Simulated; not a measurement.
# ReF6Ba2, r2SCAN: a self-consistent calculation at fixed positions

Program: an electronic-structure code (development build), plane waves with its own PAW datasets. The cell is a known structure type with other elements put in, at an estimated volume. It was generated, and needn't be a real material.

## Input

Lengths are in Å, energies in eV and positions fractional. Keys for the starting density, mixing and convergence are left out.

```yaml
crystal:
  lattice:
    - [2.884062, 4.99534, 0.0]
    - [-2.884062, 4.99534, 0.0]
    - [0.0, 0.0, 4.494668]
  atoms:
    - { symbol: Re, position: [0.0, 0.0, 0.0] }
    - { symbol: F, position: [0.3254, 0.8373, 0.2299] }
    - { symbol: F, position: [0.8373, 0.3254, 0.2299] }
    - { symbol: F, position: [0.8373, 0.8373, 0.2299] }
    - { symbol: F, position: [0.1627, 0.1627, 0.7701] }
    - { symbol: F, position: [0.1627, 0.6746, 0.7701] }
    - { symbol: F, position: [0.6746, 0.1627, 0.7701] }
    - { symbol: Ba, position: [0.3333, 0.3334, 0.2955] }
    - { symbol: Ba, position: [0.6667, 0.6666, 0.7045] }
kpoints:
  mp_grid: { grid: [4, 4, 4], shift: [0.0, 0.0, 0.0] }
magnetization:
  spin_polarized: false
scf:
  occupations: { method: fermi_dirac }
  lower_state_search: "off"
hamiltonian:
  pseudopotentials: { kind: paw }
  xc: r2scan
basis:
  ecutwfc: 500
```

## Result

- Free energy: -27675.4253 eV per cell, -3075.0473 eV per atom (its zero depends on the PAW datasets)
- Energy extrapolated to zero smearing: -27675.3238 eV per cell
- Valence electrons: 77
- k-points at the start of the run: 24
- Spin: not polarised

Electrons near each atom are the smooth valence density's integral over a sphere (radii in Å: Re 1.40, F 0.96, Ba 1.40). The spheres may overlap, only waves up to 11 Å⁻¹ are summed, and the values aren't ionic charges.

| Atom | Electrons |
|---|---|
| Re 1 | 14.92 |
| F 2 | 6.82 |
| F 3 | 6.82 |
| F 4 | 6.82 |
| F 5 | 6.82 |
| F 6 | 6.82 |
| F 7 | 6.82 |
| Ba 8 | 7.35 |
| Ba 9 | 7.35 |

Long-wave Fourier components of the smooth valence density, as its integral over the cell times exp(-iG·r), in electrons:

| h k l | d, Å | Re | Im |
|---|---|---|---|
| 0 1 0 | 4.995 | 13.1 | 0.00 |
| 1 0 0 | 4.995 | 13.1 | 0.00 |
| 1 1 0 | 4.995 | 13.1 | 0.00 |
| 0 0 1 | 4.495 | 12.7 | 0.00 |
| 0 1 1 | 3.341 | 13.8 | 0.00 |
| 0 1 -1 | 3.341 | 8.56 | 0.00 |
| 1 0 1 | 3.341 | 13.8 | 0.00 |
| 1 0 -1 | 3.341 | 8.56 | 0.00 |
| 1 1 1 | 3.341 | 8.56 | 0.00 |
| 1 1 -1 | 3.341 | 13.8 | 0.00 |
| 1 2 0 | 2.884 | 3.63 | 0.00 |
| 1 -1 0 | 2.884 | 3.63 | 0.00 |
| 2 1 0 | 2.884 | 3.63 | 0.00 |
| 0 2 0 | 2.498 | -10.3 | 0.00 |

This state isn't known to be the ground state.
